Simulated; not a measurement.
# Li2PbCd, PBE: a self-consistent calculation at fixed positions

Program: an electronic-structure code (development build), plane waves with its own PAW datasets. The cell is strained, with displaced atoms. It was generated, and needn't be a real material.

## Input

Lengths are in Å, energies in eV and positions fractional. Keys for the starting density, mixing and convergence are left out.

```yaml
crystal:
  lattice:
    - [-0.034897, 3.485194, 3.525148]
    - [3.52894, -0.025021, 3.515273]
    - [3.513614, 3.459993, -0.009696]
  atoms:
    - { symbol: Li, position: [0.246972, 0.255084, 0.24644] }
    - { symbol: Pb, position: [0.000802, 0.970513, 0.051524] }
    - { symbol: Cd, position: [0.7842, 0.739017, 0.743007] }
    - { symbol: Li, position: [0.516085, 0.50608, 0.474133] }
kpoints:
  mp_grid: { grid: [5, 5, 5], shift: [0.5, 0.0, 0.0] }
magnetization:
  spin_polarized: false
scf:
  occupations: { method: fermi_dirac }
  lower_state_search: "off"
hamiltonian:
  pseudopotentials: { kind: paw }
  xc: pbe
basis:
  ecutwfc: 420
```

## Result

- Free energy: -20571.1102 eV per cell, -5142.7776 eV per atom (its zero depends on the PAW datasets)
- Energy extrapolated to zero smearing: -20571.0973 eV per cell
- Valence electrons: 40
- k-points at the start of the run: 63
- Spin: not polarised

Electrons near each atom are the smooth valence density's integral over a sphere (radii in Å: Li 1.40, Pb 1.40, Cd 1.40). The spheres may overlap, only waves up to 11 Å⁻¹ are summed, and the values aren't ionic charges.

| Atom | Electrons |
|---|---|
| Li 1 | 2.53 |
| Pb 2 | 12.12 |
| Cd 3 | 18.75 |
| Li 4 | 2.49 |

Long-wave Fourier components of the smooth valence density, as its integral over the cell times exp(-iG·r), in electrons:

| h k l | d, Å | Re | Im |
|---|---|---|---|
| 1 0 0 | 4.087 | 11.1 | 13.6 |
| 0 1 0 | 4.072 | 6.28 | 15.6 |
| 0 0 1 | 4.048 | 6.49 | 10.2 |
| 1 1 1 | 4.033 | 5.83 | -15.1 |
| 0 1 1 | 3.538 | -6.10 | -2.61 |
| 1 1 0 | 3.525 | -6.10 | 3.46 |
| 1 0 1 | 3.485 | -6.34 | -0.24 |
| 1 0 -1 | 2.504 | 20.2 | -1.57 |
| 1 -1 0 | 2.501 | 20.3 | -4.41 |
| 1 2 1 | 2.490 | 20.8 | -0.20 |
| 0 1 -1 | 2.478 | 19.9 | 2.70 |
| 2 1 1 | 2.478 | 20.1 | -4.56 |
| 1 1 2 | 2.465 | 19.9 | -2.91 |
| 1 -1 -1 | 2.142 | -0.07 | -6.93 |

This state isn't known to be the ground state.
